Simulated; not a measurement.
# Si2UMn2, r2SCAN: a self-consistent calculation at fixed positions

Program: an electronic-structure code (development build), plane waves with its own PAW datasets. The cell is a known structure type with other elements put in, at an estimated volume. It was generated, and needn't be a real material.

## Input

Lengths are in Å, energies in eV and positions fractional. Keys for the starting density, mixing and convergence are left out.

```yaml
crystal:
  lattice:
    - [0.0, 4.017881, 0.0]
    - [4.017881, 0.0, 0.0]
    - [2.008941, 2.008941, -5.015539]
  atoms:
    - { symbol: Si, position: [0.382, 0.382, 0.236] }
    - { symbol: Si, position: [0.618, 0.618, 0.764] }
    - { symbol: U, position: [0.0, 0.0, 0.0] }
    - { symbol: Mn, position: [0.75, 0.25, 0.5] }
    - { symbol: Mn, position: [0.25, 0.75, 0.5] }
kpoints:
  mp_grid: { grid: [5, 5, 4], shift: [0.5, 0.5, 0.5] }
magnetization:
  spin_polarized: false
scf:
  occupations: { method: gaussian, width: 0.1053 }
  lower_state_search: standard
hamiltonian:
  pseudopotentials: { kind: paw }
  xc: r2scan
basis:
  ecutwfc: 500
```

## Result

- Free energy: -23185.3768 eV per cell, -4637.0754 eV per atom (its zero depends on the PAW datasets)
- Energy extrapolated to zero smearing: -23185.3293 eV per cell
- Valence electrons: 52
- k-points at the start of the run: 30
- Spin: not polarised

Electrons near each atom are the smooth valence density's integral over a sphere (radii in Å: Si 1.40, U 1.40, Mn 1.40). The spheres may overlap, only waves up to 11 Å⁻¹ are summed, and the values aren't ionic charges.

| Atom | Electrons |
|---|---|
| Si 1 | 3.82 |
| Si 2 | 3.82 |
| U 3 | 10.76 |
| Mn 4 | 14.77 |
| Mn 5 | 14.77 |

Long-wave Fourier components of the smooth valence density, as the integral over the cell of the density times exp(-iG·r), in electrons:

| h k l | d, Å | Re | Im |
|---|---|---|---|
| 0 0 1 | 5.016 | -16.0 | 0.00 |
| 0 1 0 | 3.730 | 4.74 | 0.00 |
| 0 1 1 | 3.730 | 4.74 | 0.00 |
| 1 0 0 | 3.730 | 4.74 | 0.00 |
| 1 0 1 | 3.730 | 4.74 | 0.00 |
| 1 1 1 | 2.841 | -13.5 | 0.00 |
| 1 -1 0 | 2.841 | -13.5 | 0.00 |
| 0 1 2 | 2.570 | 4.70 | 0.00 |
| 1 0 2 | 2.570 | 4.70 | 0.00 |
| 0 1 -1 | 2.570 | 4.70 | 0.00 |
| 1 0 -1 | 2.570 | 4.70 | 0.00 |
| 0 0 2 | 2.508 | 20.8 | 0.00 |
| 1 1 2 | 2.472 | 21.8 | 0.00 |
| 1 1 0 | 2.472 | 21.8 | 0.00 |

This state isn't known to be the ground state. Spin polarisation was switched off, and a magnetic state may lie much lower.
